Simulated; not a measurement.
# Co4F8P, PBE +U: a self-consistent calculation at fixed positions

Program: an electronic-structure code (development build), plane waves with its own PAW datasets. The cell is a crystal's, with a point defect. It was generated, and needn't be a real material.

## Input

Lengths are in Å, energies in eV and positions fractional. Keys for the starting density, mixing and convergence are left out.

```yaml
crystal:
  lattice:
    - [4.851948, -0.044729, -0.014472]
    - [-0.054522, 4.811535, 3.261688]
    - [0.034936, -4.856091, 3.32753]
  atoms:
    - { symbol: Co, position: [0.996792, 0.971556, 0.962642], spin: 3.0 }
    - { symbol: Co, position: [0.010484, 0.506743, 0.476847], spin: -3.0 }
    - { symbol: Co, position: [0.540053, 0.51724, 0.0116], spin: -3.0 }
    - { symbol: Co, position: [0.487566, 0.017548, 0.473031], spin: 3.0 }
    - { symbol: F, position: [0.350127, 0.661641, 0.380112] }
    - { symbol: F, position: [0.284953, 0.149393, 0.814297] }
    - { symbol: F, position: [0.173043, 0.12984, 0.330645] }
    - { symbol: F, position: [0.181162, 0.667203, 0.848239] }
    - { symbol: F, position: [0.685207, 0.841024, 0.166091] }
    - { symbol: F, position: [0.702643, 0.344958, 0.635057] }
    - { symbol: F, position: [0.750703, 0.308026, 0.144607] }
    - { symbol: F, position: [0.800204, 0.838183, 0.637693] }
    - { symbol: P, position: [0.032017, 0.520473, 0.051089] }
kpoints:
  mp_grid: { grid: [4, 4, 4], shift: [0.5, 0.5, 0.5] }
magnetization:
  spin_polarized: true
scf:
  occupations: { method: gaussian, width: 0.0954 }
hamiltonian:
  pseudopotentials: { kind: paw }
  xc: pbe
  hubbard:
    sites: [{ species: Co, l: d, u_eff: 3.53 }]
    projectors: all-electron-ortho-atomic
basis:
  ecutwfc: 420
```

## Result

- Free energy: -27717.1046 eV per cell, -2132.0850 eV per atom (its zero depends on the PAW datasets)
- Energy extrapolated to zero smearing: -27717.1001 eV per cell
- Valence electrons: 129
- k-points at the start of the run: 32
- Spin: collinear
- Total spin moment of the cell: about 1.0 μB

Electrons near each atom are the smooth valence density's integral over a sphere (radii in Å: Co 1.39, F 0.96, P 1.39). The spheres may overlap, only waves up to 11 Å⁻¹ are summed, and the values aren't ionic charges. The spin moments are the program's own, from other spheres that don't overlap.

| Atom | Electrons | Spin moment, μB |
|---|---|---|
| Co 1 | 16.35 | 2.43 |
| Co 2 | 16.25 | -2.27 |
| Co 3 | 16.65 | -2.08 |
| Co 4 | 16.37 | 2.56 |
| F 5 | 6.72 | 0.03 |
| F 6 | 6.70 | 0.03 |
| F 7 | 6.71 | 0.04 |
| F 8 | 6.79 | 0.02 |
| F 9 | 6.77 | 0.00 |
| F 10 | 6.71 | 0.01 |
| F 11 | 6.72 | 0.00 |
| F 12 | 6.71 | 0.03 |
| P 13 | 4.74 | 0.02 |

Long-wave Fourier components of the smooth valence density, as its integral over the cell times exp(-iG·r), in electrons:

| h k l | d, Å | Re | Im |
|---|---|---|---|
| 0 0 1 | 5.479 | 0.32 | -3.26 |
| 0 1 0 | 5.410 | -1.20 | 4.43 |
| 1 0 0 | 4.851 | 1.72 | 2.86 |
| 0 1 -1 | 4.833 | -2.11 | 0.68 |
| 1 0 1 | 3.642 | 5.13 | 11.2 |
| 1 -1 0 | 3.640 | -0.78 | -6.61 |
| 1 0 -1 | 3.622 | 0.65 | -1.77 |
| 1 1 0 | 3.584 | 0.14 | -1.49 |
| 1 -1 1 | 3.456 | 54.6 | 2.40 |
| 1 1 -1 | 3.393 | 54.3 | -5.50 |
| 0 1 1 | 3.294 | -2.55 | 5.93 |
| 0 1 -2 | 2.910 | -3.86 | -3.04 |
| 0 2 -1 | 2.879 | 1.66 | 7.05 |
| 0 0 2 | 2.740 | 33.1 | 8.55 |

A later search on this cell and these settings reached a state 1.6 meV per atom lower, so the state above isn't the ground state.
